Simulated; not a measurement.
# B2Lu, PBE: a self-consistent calculation at fixed positions

Program: an electronic-structure code (development build), plane waves with its own PAW datasets. The cell matches entry 1510749 of the Crystallography Open Database, at 0.998 times its volume per atom.

## Input

Lengths are in Å, energies in eV and positions fractional. Keys for the starting density, mixing and convergence are left out.

```yaml
crystal:
  lattice:
    - [3.242292, 0.0, 0.0]
    - [-1.621146, 2.807908, 0.0]
    - [0.0, 0.0, 3.70392]
  atoms:
    - { symbol: B, position: [0.3333, 0.6667, 0.5] }
    - { symbol: B, position: [0.6666, 0.3333, 0.5] }
    - { symbol: Lu, position: [0.0, 0.0, 0.0] }
kpoints:
  mp_grid: { grid: [6, 6, 5], shift: [0.0, 0.0, 0.5] }
magnetization:
  spin_polarized: false
scf:
  occupations: { method: fermi_dirac }
  lower_state_search: "off"
hamiltonian:
  pseudopotentials: { kind: paw }
  xc: pbe
basis:
  ecutwfc: 420
```

## Result

- Free energy: -15046.3348 eV per cell, -5015.4449 eV per atom (its zero depends on the PAW datasets)
- Energy extrapolated to zero smearing: -15046.3234 eV per cell
- Valence electrons: 31
- k-points at the start of the run: 39
- Spin: not polarised

Electrons near each atom are the smooth valence density's integral over a sphere (radii in Å: B 1.15, Lu 1.40). The spheres may overlap, only waves up to 11 Å⁻¹ are summed, and the values aren't ionic charges.

| Atom | Electrons |
|---|---|
| B 1 | 3.05 |
| B 2 | 3.05 |
| Lu 3 | 23.20 |

Long-wave Fourier components of the smooth valence density, as its integral over the cell times exp(-iG·r), in electrons:

| h k l | d, Å | Re | Im |
|---|---|---|---|
| 0 0 1 | 3.704 | 15.5 | 0.00 |
| 0 1 0 | 2.808 | 15.2 | 0.00 |
| 1 0 0 | 2.808 | 15.2 | 0.00 |
| 1 -1 0 | 2.808 | 15.2 | 0.00 |
| 0 1 1 | 2.238 | 14.7 | 0.00 |
| 0 1 -1 | 2.238 | 14.7 | 0.00 |
| 1 0 1 | 2.238 | 14.7 | 0.00 |
| 1 0 -1 | 2.238 | 14.7 | 0.00 |
| 1 -1 1 | 2.238 | 14.7 | 0.00 |
| 1 -1 -1 | 2.238 | 14.7 | 0.00 |
| 0 0 2 | 1.852 | 12.1 | 0.00 |
| 1 1 0 | 1.621 | 9.84 | 0.00 |
| 1 -2 0 | 1.621 | 9.84 | 0.00 |
| 2 -1 0 | 1.621 | 9.84 | 0.00 |

This state isn't known to be the ground state.
